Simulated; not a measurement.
# CuMg7F16, r2SCAN: a self-consistent calculation at fixed positions

Program: an electronic-structure code (development build), plane waves with its own PAW datasets. The cell is a crystal's, with a point defect. It was generated, and needn't be a real material.

## Input

Lengths are in Å, energies in eV and positions fractional. Keys for the starting density, mixing and convergence are left out.

```yaml
crystal:
  lattice:
    - [4.62501346, 4.62501346, 0.0]
    - [-4.62501346, 4.62501346, 0.0]
    - [0.0, 0.0, 6.10501776]
  atoms:
    - { symbol: Cu, position: [0.0, 0.0, 0.0], spin: 2.0 }
    - { symbol: Mg, position: [0.0, 0.0, 0.5] }
    - { symbol: Mg, position: [0.5, 0.5, 0.0] }
    - { symbol: Mg, position: [0.5, 0.5, 0.5] }
    - { symbol: Mg, position: [0.5, 0.0, 0.25] }
    - { symbol: Mg, position: [0.5, 0.0, 0.75] }
    - { symbol: Mg, position: [0.0, 0.5, 0.25] }
    - { symbol: Mg, position: [0.0, 0.5, 0.75] }
    - { symbol: F, position: [0.309308601, 0.0, 0.0] }
    - { symbol: F, position: [0.304, 0.0, 0.5] }
    - { symbol: F, position: [0.804, 0.5, 0.0] }
    - { symbol: F, position: [0.804, 0.5, 0.5] }
    - { symbol: F, position: [0.690691399, 0.0, 0.0] }
    - { symbol: F, position: [0.696, 0.0, 0.5] }
    - { symbol: F, position: [0.196, 0.5, 0.0] }
    - { symbol: F, position: [0.196, 0.5, 0.5] }
    - { symbol: F, position: [0.5, 0.696, 0.25] }
    - { symbol: F, position: [0.5, 0.696, 0.75] }
    - { symbol: F, position: [0.0, 0.199414348, 0.254355036] }
    - { symbol: F, position: [0.0, 0.199414348, 0.745644964] }
    - { symbol: F, position: [0.5, 0.304, 0.25] }
    - { symbol: F, position: [0.5, 0.304, 0.75] }
    - { symbol: F, position: [0.0, 0.800585652, 0.254355036] }
    - { symbol: F, position: [0.0, 0.800585652, 0.745644964] }
kpoints:
  mp_grid: { grid: [3, 3, 3], shift: [0.0, 0.0, 0.0] }
magnetization:
  spin_polarized: true
scf:
  occupations: { method: fermi_dirac, width: 0.0542 }
hamiltonian:
  pseudopotentials: { kind: paw }
  xc: r2scan
basis:
  ecutwfc: 500
total_charge: 1
```

## Result

- Free energy: -33114.9001 eV per cell, -1379.7875 eV per atom (its zero depends on the PAW datasets)
- Energy extrapolated to zero smearing: -33114.8923 eV per cell
- Valence electrons: 200
- k-points at the start of the run: 8
- Spin: collinear
- Total spin moment of the cell: about 2.0 μB

Electrons near each atom are the smooth valence density's integral over a sphere (radii in Å: Cu 1.40, Mg 1.40, F 0.96). The spheres may overlap, only waves up to 11 Å⁻¹ are summed, and the values aren't ionic charges. The spin moments are the program's own, from other spheres that don't overlap.

| Atom | Electrons | Spin moment, μB |
|---|---|---|
| Cu 1 | 18.37 | 1.16 |
| Mg 2 | 9.84 | 0.00 |
| Mg 3 | 9.81 | 0.00 |
| Mg 4 | 9.82 | 0.00 |
| Mg 5 | 9.86 | 0.00 |
| Mg 6 | 9.86 | 0.00 |
| Mg 7 | 9.87 | 0.00 |
| Mg 8 | 9.87 | 0.00 |
| F 9 | 6.74 | 0.12 |
| F 10 | 6.79 | 0.00 |
| F 11 | 6.79 | 0.00 |
| F 12 | 6.78 | 0.03 |
| F 13 | 6.74 | 0.12 |
| F 14 | 6.79 | 0.00 |
| F 15 | 6.79 | 0.00 |
| F 16 | 6.78 | 0.03 |
| F 17 | 6.79 | 0.00 |
| F 18 | 6.79 | 0.00 |
| F 19 | 6.74 | 0.13 |
| F 20 | 6.74 | 0.13 |
| F 21 | 6.79 | 0.00 |
| F 22 | 6.79 | 0.00 |
| F 23 | 6.74 | 0.13 |
| F 24 | 6.74 | 0.13 |

Long-wave Fourier components of the smooth valence density, as its integral over the cell times exp(-iG·r), in electrons:

| h k l | d, Å | Re | Im |
|---|---|---|---|
| 0 1 0 | 6.541 | 7.75 | 0.00 |
| 1 0 0 | 6.541 | 7.84 | 0.00 |
| 0 0 1 | 6.105 | 7.63 | 0.00 |
| 1 1 0 | 4.625 | 7.16 | 0.00 |
| 1 -1 0 | 4.625 | 7.16 | 0.00 |
| 0 1 1 | 4.463 | 7.64 | 0.00 |
| 0 1 -1 | 4.463 | 7.64 | 0.00 |
| 1 0 1 | 4.463 | 7.05 | 0.00 |
| 1 0 -1 | 4.463 | 7.05 | 0.00 |
| 1 1 1 | 3.687 | 7.13 | 0.00 |
| 1 1 -1 | 3.687 | 7.13 | 0.00 |
| 1 -1 1 | 3.687 | 7.13 | 0.00 |
| 1 -1 -1 | 3.687 | 7.13 | 0.00 |
| 0 2 0 | 3.270 | 75.4 | 0.00 |

This state isn't known to be the ground state.
